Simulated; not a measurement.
# TlPr3, PBE +U: a self-consistent calculation at fixed positions

Program: an electronic-structure code (development build), plane waves with its own PAW datasets. The cell matches entry 1538090 of the Crystallography Open Database, at 0.966 times its volume per atom.

## Input

Lengths are in Å, energies in eV and positions fractional. Keys for the starting density, mixing and convergence are left out.

```yaml
crystal:
  lattice:
    - [4.9524514, 0.0, 0.0]
    - [0.0, 4.9524514, 0.0]
    - [0.0, 0.0, 4.9524514]
  atoms:
    - { symbol: Tl, position: [0.0, 0.0, 0.0] }
    - { symbol: Pr, position: [0.0, 0.5, 0.5], spin: 2.0 }
    - { symbol: Pr, position: [0.5, 0.0, 0.5], spin: 2.0 }
    - { symbol: Pr, position: [0.5, 0.5, 0.0], spin: 2.0 }
kpoints:
  mp_grid: { grid: [4, 4, 4], shift: [0.5, 0.5, 0.5] }
magnetization:
  spin_polarized: true
scf:
  occupations: { method: fermi_dirac }
hamiltonian:
  pseudopotentials: { kind: paw }
  xc: pbe
  hubbard:
    projectors: all-electron-ortho-atomic
    sites: [{ species: Pr, l: f, u_eff: 2.58 }]
basis:
  ecutwfc: 420
```

## Result

- Free energy: -32247.2108 eV per cell, -8061.8027 eV per atom (its zero depends on the PAW datasets)
- Energy extrapolated to zero smearing: -32247.1300 eV per cell
- Valence electrons: 52
- k-points at the start of the run: 32 (the crystal's symmetry wasn't imposed)
- Spin: collinear
- Total spin moment of the cell: about 7.5 μB

Electrons near each atom are the smooth valence density's integral over a sphere (radii in Å: Tl 1.40, Pr 1.40). The spheres may overlap, only waves up to 11 Å⁻¹ are summed, and the values aren't ionic charges. The spin moments are the program's own, from other spheres that don't overlap.

| Atom | Electrons | Spin moment, μB |
|---|---|---|
| Tl 1 | 11.40 | -0.03 |
| Pr 2 | 10.49 | 2.33 |
| Pr 3 | 10.49 | 2.33 |
| Pr 4 | 10.49 | 2.33 |

Long-wave Fourier components of the smooth valence density, as its integral over the cell times exp(-iG·r), in electrons:

| h k l | d, Å | Re | Im |
|---|---|---|---|
| 0 0 1 | 4.952 | 0.95 | 0.00 |
| 0 1 0 | 4.952 | 0.95 | 0.00 |
| 1 0 0 | 4.952 | 0.95 | 0.00 |
| 0 1 1 | 3.502 | 1.34 | 0.00 |
| 0 1 -1 | 3.502 | 1.35 | 0.00 |
| 1 0 1 | 3.502 | 1.35 | 0.00 |
| 1 0 -1 | 3.502 | 1.34 | 0.00 |
| 1 1 0 | 3.502 | 1.34 | 0.00 |
| 1 -1 0 | 3.502 | 1.35 | 0.00 |
| 1 1 1 | 2.859 | 22.0 | 0.00 |
| 1 1 -1 | 2.859 | 22.0 | 0.00 |
| 1 -1 1 | 2.859 | 22.0 | 0.00 |
| 1 -1 -1 | 2.859 | 22.0 | 0.00 |
| 0 0 2 | 2.476 | 17.6 | 0.00 |

This state isn't known to be the ground state. An open f shell has many self-consistent states, and a run often ends in a higher one.
